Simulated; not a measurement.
# Sr4Zn4H6, PBE: a self-consistent calculation at fixed positions

Program: an electronic-structure code (development build), plane waves with its own PAW datasets. The cell is a known structure type with other elements put in, then strained and with its atoms displaced. It was generated, and needn't be a real material.

## Input

Lengths are in Å, energies in eV and positions fractional. Keys for the starting density, mixing and convergence are left out.

```yaml
crystal:
  lattice:
    - [-0.013547, 3.718634, 0.006153]
    - [7.036399, -1.885001, -0.06239]
    - [-0.832389, 1.84872, -8.447704]
  atoms:
    - { symbol: Sr, position: [0.295057, 0.861309, 0.32229] }
    - { symbol: Sr, position: [0.776169, 0.137478, 0.651944] }
    - { symbol: Sr, position: [0.418723, 0.73489, 0.943782] }
    - { symbol: Sr, position: [0.606003, 0.243243, 0.052733] }
    - { symbol: Zn, position: [0.035602, 0.758743, 0.700737] }
    - { symbol: Zn, position: [0.954962, 0.232205, 0.320396] }
    - { symbol: Zn, position: [0.395878, 0.45758, 0.668831] }
    - { symbol: Zn, position: [0.584151, 0.541778, 0.330278] }
    - { symbol: H, position: [0.078601, 0.018967, 0.881878] }
    - { symbol: H, position: [0.918002, 0.992521, 0.133372] }
    - { symbol: H, position: [0.14984, 0.488113, 0.199433] }
    - { symbol: H, position: [0.85708, 0.499347, 0.798769] }
    - { symbol: H, position: [0.36839, 0.231556, 0.458298] }
    - { symbol: H, position: [0.602939, 0.770789, 0.54488] }
kpoints:
  mp_grid: { grid: [5, 3, 2], shift: [0.5, 0.0, 0.0] }
magnetization:
  spin_polarized: false
scf:
  occupations: { method: fermi_dirac }
  lower_state_search: "off"
hamiltonian:
  pseudopotentials: { kind: paw }
  xc: pbe
basis:
  ecutwfc: 420
```

## Result

- Free energy: -27545.3622 eV per cell, -1967.5259 eV per atom (its zero depends on the PAW datasets)
- Energy extrapolated to zero smearing: -27545.2923 eV per cell
- Valence electrons: 94
- k-points at the start of the run: 16
- Spin: not polarised

Electrons near each atom are the smooth valence density's integral over a sphere (radii in Å: Sr 1.40, Zn 1.40, H 0.66). The spheres may overlap, only waves up to 11 Å⁻¹ are summed, and the values aren't ionic charges.

| Atom | Electrons |
|---|---|
| Sr 1 | 8.15 |
| Sr 2 | 8.16 |
| Sr 3 | 8.16 |
| Sr 4 | 8.13 |
| Zn 5 | 11.27 |
| Zn 6 | 11.27 |
| Zn 7 | 11.21 |
| Zn 8 | 11.19 |
| H 9 | 0.59 |
| H 10 | 0.60 |
| H 11 | 0.58 |
| H 12 | 0.58 |
| H 13 | 0.58 |
| H 14 | 0.56 |

Long-wave Fourier components of the smooth valence density, as its integral over the cell times exp(-iG·r), in electrons:

| h k l | d, Å | Re | Im |
|---|---|---|---|
| 0 0 1 | 8.457 | -11.7 | -0.06 |
| 0 1 0 | 7.002 | -9.00 | -0.11 |
| 0 1 -1 | 5.645 | 14.8 | 3.26 |
| 0 1 1 | 5.172 | -5.87 | 0.70 |
| 0 0 2 | 4.229 | -20.8 | 1.05 |
| 0 1 -2 | 3.771 | 11.9 | -2.64 |
| 1 -1 1 | 3.536 | -4.10 | -0.85 |
| 1 0 0 | 3.528 | -5.94 | 0.38 |
| 1 -1 0 | 3.508 | 1.55 | 4.11 |
| 0 2 0 | 3.501 | -13.3 | -2.47 |
| 1 0 1 | 3.491 | 0.24 | 2.87 |
| 0 1 2 | 3.485 | 1.19 | -3.52 |
| 0 2 -1 | 3.341 | -5.36 | 0.50 |
| 0 2 1 | 3.138 | -8.25 | -0.82 |

This state isn't known to be the ground state.
